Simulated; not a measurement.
# Cu8Sn4Zn4S16, PBE: a self-consistent calculation at fixed positions

Program: an electronic-structure code (development build), plane waves with its own PAW datasets. The cell is a crystal's, with a point defect. It was generated, and needn't be a real material.

## Input

Lengths are in Å, energies in eV and positions fractional. Keys for the starting density, mixing and convergence are left out.

```yaml
crystal:
  lattice:
    - [2.708115, 8.391901, 5.372055]
    - [8.335989, -2.907636, 5.431841]
    - [2.749915, 2.822714, -5.431178]
  atoms:
    - { symbol: Cu, position: [0.998748, 0.99871, 0.994936] }
    - { symbol: Cu, position: [0.990773, 0.513854, 0.475245] }
    - { symbol: Cu, position: [0.502516, 0.234913, 0.759211] }
    - { symbol: Cu, position: [0.484817, 0.761027, 0.265241] }
    - { symbol: Sn, position: [0.373974, 0.433707, 0.309927] }
    - { symbol: Cu, position: [0.367295, 0.929049, 0.813696] }
    - { symbol: Cu, position: [0.879682, 0.185832, 0.550078] }
    - { symbol: Cu, position: [0.86404, 0.686582, 0.049295] }
    - { symbol: Zn, position: [0.111535, 0.316887, 0.947727] }
    - { symbol: Zn, position: [0.126803, 0.829349, 0.417473] }
    - { symbol: Zn, position: [0.628941, 0.058837, 0.193403] }
    - { symbol: Zn, position: [0.619131, 0.577772, 0.676646] }
    - { symbol: Sn, position: [0.236592, 0.136483, 0.350856] }
    - { symbol: Sn, position: [0.255441, 0.61717, 0.842684] }
    - { symbol: Cu, position: [0.754224, 0.382646, 0.143182] }
    - { symbol: Sn, position: [0.740375, 0.88089, 0.613631] }
    - { symbol: S, position: [0.185411, 0.346071, 0.278004] }
    - { symbol: S, position: [0.171373, 0.854792, 0.803802] }
    - { symbol: S, position: [0.683875, 0.080421, 0.51868] }
    - { symbol: S, position: [0.690188, 0.615015, 0.046592] }
    - { symbol: S, position: [0.068832, 0.040039, 0.341361] }
    - { symbol: S, position: [0.073982, 0.518552, 0.810333] }
    - { symbol: S, position: [0.543512, 0.270533, 0.09845] }
    - { symbol: S, position: [0.56297, 0.763972, 0.578634] }
    - { symbol: S, position: [0.449177, 0.47472, 0.678286] }
    - { symbol: S, position: [0.455275, 0.951231, 0.18336] }
    - { symbol: S, position: [0.951154, 0.233345, 0.897068] }
    - { symbol: S, position: [0.945545, 0.700786, 0.392836] }
    - { symbol: S, position: [0.331928, 0.154422, 0.718376] }
    - { symbol: S, position: [0.320422, 0.67142, 0.23874] }
    - { symbol: S, position: [0.83479, 0.389824, 0.46093] }
    - { symbol: S, position: [0.810844, 0.900275, 0.978235] }
kpoints:
  mp_grid: { grid: [2, 2, 3], shift: [0.5, 0.0, 0.0] }
magnetization:
  spin_polarized: false
scf:
  occupations: { method: gaussian, width: 0.034 }
  lower_state_search: "off"
hamiltonian:
  pseudopotentials: { kind: paw }
  xc: pbe
basis:
  ecutwfc: 420
```

## Result

- Free energy: -104813.9861 eV per cell, -3275.4371 eV per atom (its zero depends on the PAW datasets)
- Energy extrapolated to zero smearing: -104813.9833 eV per cell
- Valence electrons: 352
- k-points at the start of the run: 6
- Spin: not polarised

Electrons near each atom are the smooth valence density's integral over a sphere (radii in Å: Cu 1.40, Sn 1.40, Zn 1.40, S 1.32). The spheres may overlap, only waves up to 11 Å⁻¹ are summed, and the values aren't ionic charges.

| Atom | Electrons |
|---|---|
| Cu 1 | 18.53 |
| Cu 2 | 18.84 |
| Cu 3 | 18.68 |
| Cu 4 | 19.02 |
| Sn 5 | 12.41 |
| Cu 6 | 18.33 |
| Cu 7 | 18.51 |
| Cu 8 | 18.67 |
| Zn 9 | 11.55 |
| Zn 10 | 11.24 |
| Zn 11 | 11.47 |
| Zn 12 | 11.45 |
| Sn 13 | 12.49 |
| Sn 14 | 12.42 |
| Cu 15 | 18.28 |
| Sn 16 | 12.36 |
| S 17 | 5.62 |
| S 18 | 5.41 |
| S 19 | 5.54 |
| S 20 | 5.39 |
| S 21 | 5.58 |
| S 22 | 5.39 |
| S 23 | 5.46 |
| S 24 | 5.54 |
| S 25 | 5.50 |
| S 26 | 5.44 |
| S 27 | 5.45 |
| S 28 | 5.46 |
| S 29 | 5.37 |
| S 30 | 5.46 |
| S 31 | 5.36 |
| S 32 | 5.37 |

Long-wave Fourier components of the smooth valence density, as its integral over the cell times exp(-iG·r), in electrons:

| h k l | d, Å | Re | Im |
|---|---|---|---|
| 1 0 0 | 9.944 | 4.70 | 8.91 |
| 0 1 0 | 9.759 | 4.05 | 1.39 |
| 1 1 0 | 8.140 | -2.92 | -15.1 |
| 0 0 1 | 6.532 | 2.32 | -6.69 |
| 1 -1 0 | 6.186 | -10.7 | -1.83 |
| 0 1 -1 | 6.108 | 0.86 | -4.33 |
| 1 0 1 | 5.693 | 9.95 | -6.50 |
| 1 1 -1 | 5.416 | 16.4 | -0.58 |
| 1 0 -1 | 5.253 | -9.58 | 7.83 |
| 1 -1 1 | 5.016 | 21.2 | -22.4 |
| 2 1 0 | 5.006 | 0.78 | -3.30 |
| 2 0 0 | 4.972 | 21.3 | 23.5 |
| 0 1 1 | 4.934 | 15.7 | 18.4 |
| 1 2 0 | 4.934 | 27.4 | -16.4 |

This state isn't known to be the ground state.
